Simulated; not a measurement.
# AgF2Cl, r2SCAN: a self-consistent calculation at fixed positions

Program: an electronic-structure code (development build), plane waves with its own PAW datasets. The system is an isolated atom, molecule or cluster in a periodic box.

## Input

Lengths are in Å, energies in eV and positions fractional. Keys for the starting density, mixing and convergence are left out.

```yaml
crystal:
  lattice:
    - [12.472873, 0.0, 0.0]
    - [0.0, 12.472873, 0.0]
    - [0.0, 0.0, 12.472873]
  atoms:
    - { symbol: Ag, position: [0.5, 0.5, 0.5] }
    - { symbol: F, position: [0.647910015, 0.5, 0.5] }
    - { symbol: F, position: [0.426044992, 0.628093831, 0.5] }
    - { symbol: Cl, position: [0.405440315, 0.336217821, 0.5] }
kpoints:
  mp_grid: { grid: [1, 1, 1], shift: [0.0, 0.0, 0.0] }
magnetization:
  spin_polarized: false
scf:
  occupations: { method: fermi_dirac }
  lower_state_search: "off"
hamiltonian:
  pseudopotentials: { kind: paw }
  xc: r2scan
basis:
  ecutwfc: 500
```

## Result

- Free energy: -10301.9298 eV per cell, -2575.4824 eV per atom (its zero depends on the PAW datasets)
- Energy extrapolated to zero smearing: -10301.7944 eV per cell
- Valence electrons: 40
- k-points at the start of the run: 1
- Spin: not polarised

Electrons near each atom are the smooth valence density's integral over a sphere (radii in Å: Ag 1.40, F 0.96, Cl 1.28). The spheres may overlap, only waves up to 11 Å⁻¹ are summed, and the values aren't ionic charges.

| Atom | Electrons |
|---|---|
| Ag 1 | 18.42 |
| F 2 | 6.66 |
| F 3 | 6.66 |
| Cl 4 | 6.06 |

Long-wave Fourier components of the smooth valence density, as its integral over the cell times exp(-iG·r), in electrons:

| h k l | d, Å | Re | Im |
|---|---|---|---|
| 0 0 1 | 12.473 | -39.0 | 0.00 |
| 0 1 0 | 12.473 | -33.5 | -0.72 |
| 1 0 0 | 12.473 | -34.2 | -1.31 |
| 0 1 1 | 8.820 | 32.7 | 0.56 |
| 0 1 -1 | 8.820 | 32.7 | 0.56 |
| 1 0 1 | 8.820 | 33.3 | 1.18 |
| 1 0 -1 | 8.820 | 33.3 | 1.18 |
| 1 1 0 | 8.820 | 28.0 | -1.37 |
| 1 -1 0 | 8.820 | 29.7 | -1.68 |
| 1 1 1 | 7.201 | -27.4 | 1.52 |
| 1 1 -1 | 7.201 | -27.4 | 1.52 |
| 1 -1 1 | 7.201 | -28.9 | 1.58 |
| 1 -1 -1 | 7.201 | -28.9 | 1.58 |
| 0 0 2 | 6.236 | 36.1 | 0.00 |

This state isn't known to be the ground state.
